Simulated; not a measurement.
# S2Cl7HgSm4, r2SCAN: a self-consistent calculation at fixed positions

Program: an electronic-structure code (development build), plane waves with its own PAW datasets. The cell is a crystal's, with a point defect. It was generated, and needn't be a real material.

## Input

Lengths are in Å, energies in eV and positions fractional. Keys for the starting density, mixing and convergence are left out.

```yaml
crystal:
  lattice:
    - [-0.065967, 6.226941, -0.259665]
    - [7.940227, -3.191865, 0.205529]
    - [0.954825, 0.272179, -7.436647]
  atoms:
    - { symbol: S, position: [0.931972, 0.992255, 0.74434] }
    - { symbol: S, position: [0.072025, 0.000215, 0.237235] }
    - { symbol: Cl, position: [0.296451, 0.822049, 0.930269] }
    - { symbol: Cl, position: [0.471184, 0.181613, 0.594841] }
    - { symbol: Cl, position: [0.678972, 0.169192, 0.072728] }
    - { symbol: Cl, position: [0.523883, 0.826711, 0.411753] }
    - { symbol: Cl, position: [0.139053, 0.436144, 0.685225] }
    - { symbol: Cl, position: [0.696634, 0.556002, 0.826089] }
    - { symbol: Hg, position: [0.843791, 0.555329, 0.323756] }
    - { symbol: Cl, position: [0.300923, 0.440969, 0.176135] }
    - { symbol: Sm, position: [0.317168, 0.219534, 0.917423] }
    - { symbol: Sm, position: [0.095114, 0.784398, 0.572268] }
    - { symbol: Sm, position: [0.68193, 0.784994, 0.072333] }
    - { symbol: Sm, position: [0.892112, 0.224229, 0.417039] }
kpoints:
  mp_grid: { grid: [3, 3, 3], shift: [0.5, 0.5, 0.0] }
magnetization:
  spin_polarized: false
scf:
  occupations: { method: fermi_dirac }
hamiltonian:
  pseudopotentials: { kind: paw }
  xc: r2scan
basis:
  ecutwfc: 500
```

## Result

- Free energy: -56267.3927 eV per cell, -4019.0995 eV per atom (its zero depends on the PAW datasets)
- Energy extrapolated to zero smearing: -56266.9625 eV per cell
- Valence electrons: 145
- k-points at the start of the run: 14
- Spin: not polarised

Electrons near each atom are the smooth valence density's integral over a sphere (radii in Å: S 1.32, Cl 1.28, Hg 1.40, Sm 1.40). The spheres may overlap, only waves up to 11 Å⁻¹ are summed, and the values aren't ionic charges.

| Atom | Electrons |
|---|---|
| S 1 | 5.36 |
| S 2 | 5.34 |
| Cl 3 | 6.23 |
| Cl 4 | 6.30 |
| Cl 5 | 6.24 |
| Cl 6 | 6.27 |
| Cl 7 | 6.22 |
| Cl 8 | 6.26 |
| Hg 9 | 18.60 |
| Cl 10 | 6.26 |
| Sm 11 | 13.54 |
| Sm 12 | 13.55 |
| Sm 13 | 13.55 |
| Sm 14 | 13.52 |

Long-wave Fourier components of the smooth valence density, as its integral over the cell times exp(-iG·r), in electrons:

| h k l | d, Å | Re | Im |
|---|---|---|---|
| 0 1 0 | 7.850 | -1.64 | 3.74 |
| 0 0 1 | 7.427 | -3.84 | -10.4 |
| 1 -1 0 | 5.837 | 5.30 | -12.6 |
| 0 1 1 | 5.748 | 10.2 | 7.89 |
| 1 0 0 | 5.717 | 12.8 | 9.98 |
| 0 1 -1 | 5.100 | 1.04 | -10.7 |
| 1 0 1 | 4.809 | -1.89 | -10.2 |
| 1 -1 1 | 4.658 | 31.5 | 9.69 |
| 1 -1 -1 | 4.524 | 16.7 | 1.59 |
| 1 0 -1 | 4.295 | -49.3 | 0.37 |
| 1 -2 0 | 4.063 | -6.14 | 8.72 |
| 1 1 0 | 3.944 | -14.0 | -5.45 |
| 0 2 0 | 3.925 | -20.8 | -3.99 |
| 0 0 2 | 3.714 | 7.88 | 8.86 |

This state isn't known to be the ground state.
